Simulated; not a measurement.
# F6CoSn, PBE +U: a self-consistent calculation at fixed positions

Program: an electronic-structure code (development build), plane waves with its own PAW datasets. The cell is strained, with displaced atoms. It was generated, and needn't be a real material.

## Input

Lengths are in Å, energies in eV and positions fractional. Keys for the starting density, mixing and convergence are left out.

```yaml
crystal:
  lattice:
    - [5.07468, 0.021596, -0.003644]
    - [-2.518637, 4.382933, 0.002153]
    - [-0.015716, -2.92881, 4.556532]
  atoms:
    - { symbol: F, position: [0.411815, 0.191155, 0.198099] }
    - { symbol: F, position: [0.977563, 0.377623, 0.266708] }
    - { symbol: F, position: [0.809774, 0.739835, 0.222503] }
    - { symbol: F, position: [0.503154, 0.695236, 0.733481] }
    - { symbol: F, position: [0.933679, 0.569155, 0.759704] }
    - { symbol: F, position: [0.208669, 0.213226, 0.753418] }
    - { symbol: Co, position: [0.471843, 0.966541, 0.482714] }
    - { symbol: Sn, position: [0.998483, 0.015156, 0.020953] }
kpoints:
  mp_grid: { grid: [4, 5, 4], shift: [0.5, 0.0, 0.5] }
magnetization:
  spin_polarized: true
scf:
  occupations: { method: cold, width: 0.0646 }
hamiltonian:
  pseudopotentials: { kind: paw }
  xc: pbe
  hubbard:
    projectors: all-electron-ortho-atomic
    sites: [{ species: Co, l: d, u_eff: 1.89 }]
basis:
  ecutwfc: 420
```

## Result

- Free energy: -15996.6228 eV per cell, -1999.5778 eV per atom (its zero depends on the PAW datasets)
- Energy extrapolated to zero smearing: -15996.6228 eV per cell
- Valence electrons: 73
- k-points at the start of the run: 40
- Spin: collinear
- Total spin moment of the cell: about 3.0 μB

Electrons near each atom are the smooth valence density's integral over a sphere (radii in Å: F 0.96, Co 1.39, Sn 1.40). The spheres may overlap, only waves up to 11 Å⁻¹ are summed, and the values aren't ionic charges. The spin moments are the program's own, from other spheres that don't overlap.

| Atom | Electrons | Spin moment, μB |
|---|---|---|
| F 1 | 6.77 | 0.02 |
| F 2 | 6.82 | 0.01 |
| F 3 | 6.69 | 0.02 |
| F 4 | 6.64 | 0.04 |
| F 5 | 6.77 | 0.02 |
| F 6 | 6.66 | 0.04 |
| Co 7 | 15.35 | 2.71 |
| Sn 8 | 13.45 | 0.00 |

Eigenvalues of the Hubbard occupation matrices (spin up; spin down):

- Co 7 3d: 1.00 1.00 1.00 1.00 1.00; 0.02 0.07 0.10 1.00 1.00

Long-wave Fourier components of the smooth valence density, as the integral over the cell of the density times exp(-iG·r), in electrons:

| h k l | d, Å | Re | Im |
|---|---|---|---|
| 0 0 1 | 4.557 | -1.59 | -2.39 |
| 1 0 0 | 4.196 | 0.43 | -2.31 |
| 0 1 -1 | 4.183 | 3.18 | 1.65 |
| 1 -1 0 | 4.171 | 2.14 | -2.35 |
| 1 0 -1 | 3.708 | 15.0 | 4.30 |
| 0 1 0 | 3.696 | 13.7 | 0.55 |
| 1 -1 1 | 3.685 | 18.1 | -0.27 |
| 1 0 1 | 2.700 | 23.4 | 0.38 |
| 0 1 -2 | 2.697 | 26.0 | 3.72 |
| 1 -1 -1 | 2.696 | 24.9 | -5.19 |
| 1 1 -1 | 2.546 | 8.14 | 1.84 |
| 2 -1 0 | 2.537 | 12.1 | -2.19 |
| 1 -2 1 | 2.527 | 2.49 | 2.20 |
| 1 0 -2 | 2.325 | -8.33 | -2.31 |

This state isn't known to be the ground state.
